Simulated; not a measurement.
# SmHg, PBE +U with spin-orbit coupling: a self-consistent calculation at fixed positions

Program: an electronic-structure code (development build), plane waves with its own PAW datasets. The cell is a known structure type with other elements put in, then strained and with its atoms displaced. It was generated, and needn't be a real material.

## Input

Lengths are in Å, energies in eV and positions fractional. Keys for the starting density, mixing and convergence are left out.

```yaml
crystal:
  lattice:
    - [3.790991, -0.043883, -0.01403]
    - [-0.043883, 3.813856, -0.020103]
    - [-0.01403, -0.020103, 3.695332]
  atoms:
    - { symbol: Sm, position: [0.032549, 0.999499, 0.007753] }
    - { symbol: Hg, position: [0.412632, 0.464996, 0.54222] }
kpoints:
  mp_grid: { grid: [5, 5, 5], shift: [0.0, 0.0, 0.5] }
magnetization:
  noncollinear: true
  spin_orbit: true
scf:
  occupations: { method: fermi_dirac }
hamiltonian:
  pseudopotentials: { kind: paw_fr }
  xc: pbe
  hubbard:
    projectors: all-electron-ortho-atomic
    sites: [{ species: Hg, l: d, u: 10.45, j: 0.65 }]
basis:
  ecutwfc: 420
```

## Result

- Free energy: -22103.5940 eV per cell, -11051.7970 eV per atom (its zero depends on the PAW datasets)
- Energy extrapolated to zero smearing: -22103.4098 eV per cell
- Valence electrons: 36
- k-points at the start of the run: 63
- Spin: spinor wavefunctions, with every site's spin moment under 0.01 μB

Electrons near each atom are the smooth valence density's integral over a sphere (radii in Å: Sm 1.40, Hg 1.40). The spheres may overlap, only waves up to 11 Å⁻¹ are summed, and the values aren't ionic charges.

| Atom | Electrons |
|---|---|
| Sm 1 | 13.71 |
| Hg 2 | 18.78 |

Eigenvalues of the Hubbard occupation matrices (spin and orbital together):

- Hg 2 5d: 0.99 0.99 0.99 0.99 0.99 0.99 0.99 0.99 0.99 0.99

Long-wave Fourier components of the smooth valence density, as its integral over the cell times exp(-iG·r), in electrons:

| h k l | d, Å | Re | Im |
|---|---|---|---|
| 0 1 0 | 3.813 | -3.93 | -3.22 |
| 1 0 0 | 3.790 | -2.33 | -9.88 |
| 0 0 1 | 3.695 | -3.76 | 3.33 |
| 1 -1 0 | 2.720 | 18.5 | 2.08 |
| 0 1 -1 | 2.668 | 17.6 | 5.63 |
| 1 1 0 | 2.658 | 15.5 | 6.23 |
| 1 0 -1 | 2.656 | 15.2 | 6.93 |
| 0 1 1 | 2.639 | 18.6 | -0.84 |
| 1 0 1 | 2.636 | 17.9 | 1.20 |
| 1 -1 1 | 2.193 | -2.94 | -2.10 |
| 1 -1 -1 | 2.188 | -1.31 | -5.88 |
| 1 1 -1 | 2.171 | 1.48 | -8.38 |
| 1 1 1 | 2.144 | -1.80 | -5.58 |
| 0 2 0 | 1.907 | 11.1 | 3.07 |

A later search on this cell and these settings reached a lower state, so the state above isn't the ground state. An open f shell has many self-consistent states, and a run often ends in a higher one.
